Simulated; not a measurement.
# Br2KCr, PBE with spin-orbit coupling: a self-consistent calculation at fixed positions

Program: an electronic-structure code (development build), plane waves with its own PAW datasets. The cell is a known structure type with other elements put in, at an estimated volume. It was generated, and needn't be a real material.

## Input

Lengths are in Å, energies in eV and positions fractional. Keys for the starting density, mixing and convergence are left out.

```yaml
crystal:
  lattice:
    - [3.912039, 0.0, 0.0]
    - [-1.956019, 3.387925, 0.0]
    - [0.0, -2.258613, 7.626562]
  atoms:
    - { symbol: Br, position: [0.276, 0.552, 0.828] }
    - { symbol: Br, position: [0.724, 0.448, 0.172] }
    - { symbol: K, position: [0.5, 0.0, 0.5] }
    - { symbol: Cr, position: [0.0, 0.0, 0.0] }
kpoints:
  mp_grid: { grid: [5, 6, 3], shift: [0.0, 0.5, 0.0] }
magnetization:
  noncollinear: true
  spin_orbit: true
scf:
  occupations: { method: fermi_dirac, width: 0.0159 }
hamiltonian:
  pseudopotentials: { kind: paw_fr }
  xc: pbe
basis:
  ecutwfc: 420
```

## Result

- Free energy: -10483.1412 eV per cell, -2620.7853 eV per atom (its zero depends on the PAW datasets)
- Energy extrapolated to zero smearing: -10483.1315 eV per cell
- Valence electrons: 37
- k-points at the start of the run: 45
- Spin: spinor wavefunctions, with every site's spin moment under 0.01 μB

Electrons near each atom are the smooth valence density's integral over a sphere (radii in Å: Br 1.40, K 1.40, Cr 1.40). The spheres may overlap, only waves up to 11 Å⁻¹ are summed, and the values aren't ionic charges.

| Atom | Electrons |
|---|---|
| Br 1 | 6.17 |
| Br 2 | 6.17 |
| K 3 | 7.84 |
| Cr 4 | 13.19 |

Long-wave Fourier components of the smooth valence density, as its integral over the cell times exp(-iG·r), in electrons:

| h k l | d, Å | Re | Im |
|---|---|---|---|
| 0 0 1 | 7.627 | 10.9 | 0.00 |
| 0 0 2 | 3.813 | 12.1 | 0.00 |
| 1 0 0 | 3.351 | 3.48 | 0.00 |
| 1 -1 0 | 3.351 | 3.48 | 0.00 |
| 0 1 -1 | 3.351 | 3.48 | 0.00 |
| 1 0 -1 | 3.248 | 9.11 | 0.00 |
| 1 -1 1 | 3.248 | 9.11 | 0.00 |
| 0 1 0 | 3.248 | 9.11 | 0.00 |
| 1 0 1 | 2.915 | 18.4 | 0.00 |
| 1 -1 -1 | 2.915 | 18.4 | 0.00 |
| 0 1 -2 | 2.915 | 18.4 | 0.00 |
| 0 1 1 | 2.723 | 0.90 | 0.00 |
| 1 0 -2 | 2.723 | 0.90 | 0.00 |
| 1 -1 2 | 2.723 | 0.90 | 0.00 |

A later search on this cell and these settings reached a state 421 meV per atom lower, so the state above isn't the ground state.
